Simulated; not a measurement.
# O8Y4K2Cu2, PBE: a self-consistent calculation at fixed positions

Program: an electronic-structure code (development build), plane waves with its own PAW datasets. The cell is a known structure type with other elements put in, at an estimated volume. It was generated, and needn't be a real material.

## Input

Lengths are in Å, energies in eV and positions fractional. Keys for the starting density, mixing and convergence are left out.

```yaml
crystal:
  lattice:
    - [3.591605, 0.0, 0.0]
    - [1.795802, -6.070927, 0.0]
    - [0.0, 0.0, -12.435732]
  atoms:
    - { symbol: O, position: [0.26425, 0.4715, 0.38935] }
    - { symbol: O, position: [0.73575, 0.5285, 0.88935] }
    - { symbol: O, position: [0.73575, 0.5285, 0.61065] }
    - { symbol: O, position: [0.26425, 0.4715, 0.11065] }
    - { symbol: "Y", position: [0.36578, 0.26844, 0.93685] }
    - { symbol: "Y", position: [0.63422, 0.73156, 0.43685] }
    - { symbol: "Y", position: [0.63422, 0.73156, 0.06315] }
    - { symbol: "Y", position: [0.36578, 0.26844, 0.56315] }
    - { symbol: O, position: [0.0, 0.0, 0.0] }
    - { symbol: O, position: [0.0, 0.0, 0.5] }
    - { symbol: K, position: [0.11015, 0.7797, 0.75] }
    - { symbol: K, position: [0.88985, 0.2203, 0.25] }
    - { symbol: O, position: [0.43252, 0.13496, 0.75] }
    - { symbol: O, position: [0.56748, 0.86504, 0.25] }
    - { symbol: Cu, position: [0.83744, 0.32512, 0.75] }
    - { symbol: Cu, position: [0.16256, 0.67488, 0.25] }
kpoints:
  mp_grid: { grid: [5, 3, 2], shift: [0.5, 0.5, 0.0] }
magnetization:
  spin_polarized: false
scf:
  occupations: { method: fermi_dirac }
  lower_state_search: "off"
hamiltonian:
  pseudopotentials: { kind: paw }
  xc: pbe
basis:
  ecutwfc: 420
```

## Result

- Free energy: -36277.2159 eV per cell, -2267.3260 eV per atom (its zero depends on the PAW datasets)
- Energy extrapolated to zero smearing: -36277.2158 eV per cell
- Valence electrons: 148
- k-points at the start of the run: 16
- Spin: not polarised

Electrons near each atom are the smooth valence density's integral over a sphere (radii in Å: O 0.95, Y 1.40, K 1.40, Cu 1.40). The spheres may overlap, only waves up to 11 Å⁻¹ are summed, and the values aren't ionic charges.

| Atom | Electrons |
|---|---|
| O 1 | 5.59 |
| O 2 | 5.59 |
| O 3 | 5.59 |
| O 4 | 5.59 |
| Y 5 | 8.74 |
| Y 6 | 8.74 |
| Y 7 | 8.74 |
| Y 8 | 8.74 |
| O 9 | 5.55 |
| O 10 | 5.55 |
| K 11 | 7.87 |
| K 12 | 7.87 |
| O 13 | 5.57 |
| O 14 | 5.57 |
| Cu 15 | 18.64 |
| Cu 16 | 18.64 |

Long-wave Fourier components of the smooth valence density, as its integral over the cell times exp(-iG·r), in electrons:

| h k l | d, Å | Re | Im |
|---|---|---|---|
| 0 0 2 | 6.218 | -21.8 | 0.00 |
| 0 1 0 | 6.071 | -20.7 | 0.00 |
| 0 1 1 | 5.455 | 35.2 | 0.00 |
| 0 1 -1 | 5.455 | -35.2 | 0.00 |
| 0 1 2 | 4.344 | 10.0 | 0.00 |
| 0 1 -2 | 4.344 | 10.0 | 0.00 |
| 1 1 0 | 3.444 | 8.15 | 0.00 |
| 1 0 0 | 3.444 | 8.15 | 0.00 |
| 0 1 3 | 3.423 | -4.56 | 0.00 |
| 0 1 -3 | 3.423 | 4.56 | 0.00 |
| 1 1 1 | 3.319 | 20.5 | 0.00 |
| 1 1 -1 | 3.319 | -20.5 | 0.00 |
| 1 0 1 | 3.319 | -20.5 | 0.00 |
| 1 0 -1 | 3.319 | 20.5 | 0.00 |

This state isn't known to be the ground state.
